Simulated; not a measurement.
# Lu4InGe4Ni2, r2SCAN: a self-consistent calculation at fixed positions

Program: an electronic-structure code (development build), plane waves with its own PAW datasets. The cell is a known structure type with other elements put in, at an estimated volume. It was generated, and needn't be a real material.

## Input

Lengths are in Å, energies in eV and positions fractional. Keys for the starting density, mixing and convergence are left out.

```yaml
crystal:
  lattice:
    - [0.0, 4.224326, 0.0]
    - [7.712474, -2.112163, 0.0]
    - [2.238178, 0.0, -6.650618]
  atoms:
    - { symbol: Lu, position: [0.40864, 0.81728, 0.38996] }
    - { symbol: Lu, position: [0.59136, 0.18272, 0.61004] }
    - { symbol: Lu, position: [0.34464, 0.68928, 0.93711] }
    - { symbol: Lu, position: [0.65536, 0.31072, 0.06289] }
    - { symbol: In, position: [0.0, 0.0, 0.0] }
    - { symbol: Ge, position: [0.20256, 0.40512, 0.7317] }
    - { symbol: Ge, position: [0.79744, 0.59488, 0.2683] }
    - { symbol: Ge, position: [0.06447, 0.12894, 0.338] }
    - { symbol: Ge, position: [0.93553, 0.87106, 0.662] }
    - { symbol: Ni, position: [0.21701, 0.43402, 0.3573] }
    - { symbol: Ni, position: [0.78299, 0.56598, 0.6427] }
kpoints:
  mp_grid: { grid: [5, 3, 3], shift: [0.5, 0.5, 0.0] }
magnetization:
  spin_polarized: false
scf:
  occupations: { method: fermi_dirac }
  lower_state_search: "off"
hamiltonian:
  pseudopotentials: { kind: paw }
  xc: r2scan
basis:
  ecutwfc: 500
```

## Result

- Free energy: -93497.5180 eV per cell, -8499.7744 eV per atom (its zero depends on the PAW datasets)
- Energy extrapolated to zero smearing: -93497.4613 eV per cell
- Valence electrons: 205
- k-points at the start of the run: 23
- Spin: not polarised

Electrons near each atom are the smooth valence density's integral over a sphere (radii in Å: Lu 1.40, In 1.40, Ge 1.40, Ni 1.38). The spheres may overlap, only waves up to 11 Å⁻¹ are summed, and the values aren't ionic charges.

| Atom | Electrons |
|---|---|
| Lu 1 | 22.84 |
| Lu 2 | 22.84 |
| Lu 3 | 22.83 |
| Lu 4 | 22.83 |
| In 5 | 11.49 |
| Ge 6 | 13.17 |
| Ge 7 | 13.17 |
| Ge 8 | 13.26 |
| Ge 9 | 13.26 |
| Ni 10 | 17.79 |
| Ni 11 | 17.79 |

Long-wave Fourier components of the smooth valence density, as its integral over the cell times exp(-iG·r), in electrons:

| h k l | d, Å | Re | Im |
|---|---|---|---|
| 0 1 0 | 7.310 | -21.5 | 0.00 |
| 0 0 1 | 6.651 | -19.2 | 0.00 |
| 0 1 1 | 5.955 | -7.94 | 0.00 |
| 0 1 -1 | 4.286 | -3.25 | 0.00 |
| 1 0 0 | 4.058 | -12.6 | 0.00 |
| 1 -1 0 | 4.058 | -12.6 | 0.00 |
| 0 2 1 | 3.747 | -2.77 | 0.00 |
| 0 2 0 | 3.655 | -16.9 | 0.00 |
| 1 0 1 | 3.609 | -11.7 | 0.00 |
| 1 -1 -1 | 3.609 | -11.7 | 0.00 |
| 0 1 2 | 3.473 | -17.3 | 0.00 |
| 1 0 -1 | 3.335 | 8.97 | 0.00 |
| 1 -1 1 | 3.335 | 8.97 | 0.00 |
| 0 0 2 | 3.325 | 4.93 | 0.00 |

This state isn't known to be the ground state.
